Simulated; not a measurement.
# BCH5, r2SCAN: a self-consistent calculation at fixed positions

Program: an electronic-structure code (development build), plane waves with its own PAW datasets. The system is an isolated atom, molecule or cluster in a periodic box.

## Input

Lengths are in Å, energies in eV and positions fractional. Keys for the starting density, mixing and convergence are left out.

```yaml
crystal:
  lattice:
    - [12.425887, 0.0, 0.0]
    - [0.0, 11.867735, 0.0]
    - [0.0, 0.0, 12.896724]
  atoms:
    - { symbol: B, position: [0.470226882, 0.506766087, 0.444090618] }
    - { symbol: C, position: [0.514510765, 0.519208568, 0.56091207] }
    - { symbol: H, position: [0.410231011, 0.570475396, 0.413717784] }
    - { symbol: H, position: [0.499592181, 0.429524604, 0.395254178] }
    - { symbol: H, position: [0.458021243, 0.569779038, 0.604745822] }
    - { symbol: H, position: [0.589768989, 0.557555073, 0.563966274] }
    - { symbol: H, position: [0.516763011, 0.4367292, 0.600655501] }
kpoints:
  mp_grid: { grid: [1, 1, 1], shift: [0.0, 0.0, 0.0] }
magnetization:
  spin_polarized: false
scf:
  occupations: { method: fixed }
  lower_state_search: "off"
hamiltonian:
  pseudopotentials: { kind: paw }
  xc: r2scan
basis:
  ecutwfc: 500
```

## Result

- Free energy: -487.9283 eV per cell, -69.7040 eV per atom (its zero depends on the PAW datasets)
- Valence electrons: 12
- k-points at the start of the run: 1
- Spin: not polarised

Electrons near each atom are the smooth valence density's integral over a sphere (radii in Å: B 1.15, C 1.06, H 0.66). The spheres may overlap, only waves up to 11 Å⁻¹ are summed, and the values aren't ionic charges.

| Atom | Electrons |
|---|---|
| B 1 | 3.31 |
| C 2 | 4.62 |
| H 3 | 0.86 |
| H 4 | 0.82 |
| H 5 | 0.89 |
| H 6 | 0.92 |
| H 7 | 0.85 |

Long-wave Fourier components of the smooth valence density, as its integral over the cell times exp(-iG·r), in electrons:

| h k l | d, Å | Re | Im |
|---|---|---|---|
| 0 0 1 | 12.897 | -10.3 | 0.89 |
| 1 0 0 | 12.426 | -11.2 | -0.35 |
| 0 1 0 | 11.868 | -11.1 | 0.95 |
| 1 0 1 | 8.948 | 8.98 | -0.64 |
| 1 0 -1 | 8.948 | 10.4 | 1.14 |
| 0 1 1 | 8.733 | 9.27 | -1.74 |
| 0 1 -1 | 8.733 | 9.97 | -0.02 |
| 1 1 0 | 8.582 | 10.6 | -0.50 |
| 1 -1 0 | 8.582 | 10.2 | 1.09 |
| 1 1 1 | 7.145 | -8.17 | 1.26 |
| 1 1 -1 | 7.145 | -10.2 | -0.20 |
| 1 -1 1 | 7.145 | -8.56 | 0.04 |
| 1 -1 -1 | 7.145 | -9.15 | -1.94 |
| 0 0 2 | 6.448 | 6.24 | -1.53 |

This state isn't known to be the ground state.
